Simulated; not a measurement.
# Ni2NdSi2, PBE: a self-consistent calculation at fixed positions

Program: an electronic-structure code (development build), plane waves with its own PAW datasets. The cell is a known structure type with other elements put in, then strained and with its atoms displaced. It was generated, and needn't be a real material.

## Input

Lengths are in Å, energies in eV and positions fractional. Keys for the starting density, mixing and convergence are left out.

```yaml
crystal:
  lattice:
    - [-0.062882, 4.047238, -0.042342]
    - [4.135099, -0.062882, -0.020545]
    - [2.060389, 2.042219, -5.026982]
  atoms:
    - { symbol: Ni, position: [0.793713, 0.303911, 0.475398] }
    - { symbol: Ni, position: [0.314917, 0.765686, 0.480625] }
    - { symbol: Nd, position: [0.004567, 0.026556, 0.026357] }
    - { symbol: Si, position: [0.311908, 0.321832, 0.295675] }
    - { symbol: Si, position: [0.632808, 0.614165, 0.742691] }
kpoints:
  mp_grid: { grid: [5, 5, 4], shift: [0.0, 0.5, 0.5] }
magnetization:
  spin_polarized: false
scf:
  occupations: { method: fermi_dirac }
  lower_state_search: "off"
hamiltonian:
  pseudopotentials: { kind: paw }
  xc: pbe
basis:
  ecutwfc: 420
```

## Result

- Free energy: -20283.2279 eV per cell, -4056.6456 eV per atom (its zero depends on the PAW datasets)
- Energy extrapolated to zero smearing: -20282.9170 eV per cell
- Valence electrons: 58
- k-points at the start of the run: 50
- Spin: not polarised

Electrons near each atom are the smooth valence density's integral over a sphere (radii in Å: Ni 1.38, Nd 1.40, Si 1.40). The spheres may overlap, only waves up to 11 Å⁻¹ are summed, and the values aren't ionic charges.

| Atom | Electrons |
|---|---|
| Ni 1 | 18.03 |
| Ni 2 | 17.91 |
| Nd 3 | 11.52 |
| Si 4 | 4.07 |
| Si 5 | 3.47 |

Long-wave Fourier components of the smooth valence density, as its integral over the cell times exp(-iG·r), in electrons:

| h k l | d, Å | Re | Im |
|---|---|---|---|
| 0 0 1 | 4.995 | -22.7 | -6.08 |
| 0 1 1 | 3.833 | 8.59 | -3.27 |
| 0 1 0 | 3.805 | 2.62 | -1.12 |
| 1 0 1 | 3.777 | 7.94 | -2.30 |
| 1 0 0 | 3.723 | 4.57 | 0.07 |
| 1 -1 0 | 2.937 | -18.1 | 4.10 |
| 1 1 1 | 2.847 | -16.9 | 9.32 |
| 0 1 2 | 2.606 | 3.58 | -2.71 |
| 1 0 2 | 2.597 | 3.45 | -1.73 |
| 0 1 -1 | 2.580 | 9.49 | -0.83 |
| 1 0 -1 | 2.545 | 7.18 | 0.49 |
| 1 -1 1 | 2.540 | 29.4 | 0.22 |
| 1 -1 -1 | 2.523 | 28.0 | -4.86 |
| 0 0 2 | 2.497 | 27.2 | 5.40 |

This state isn't known to be the ground state.
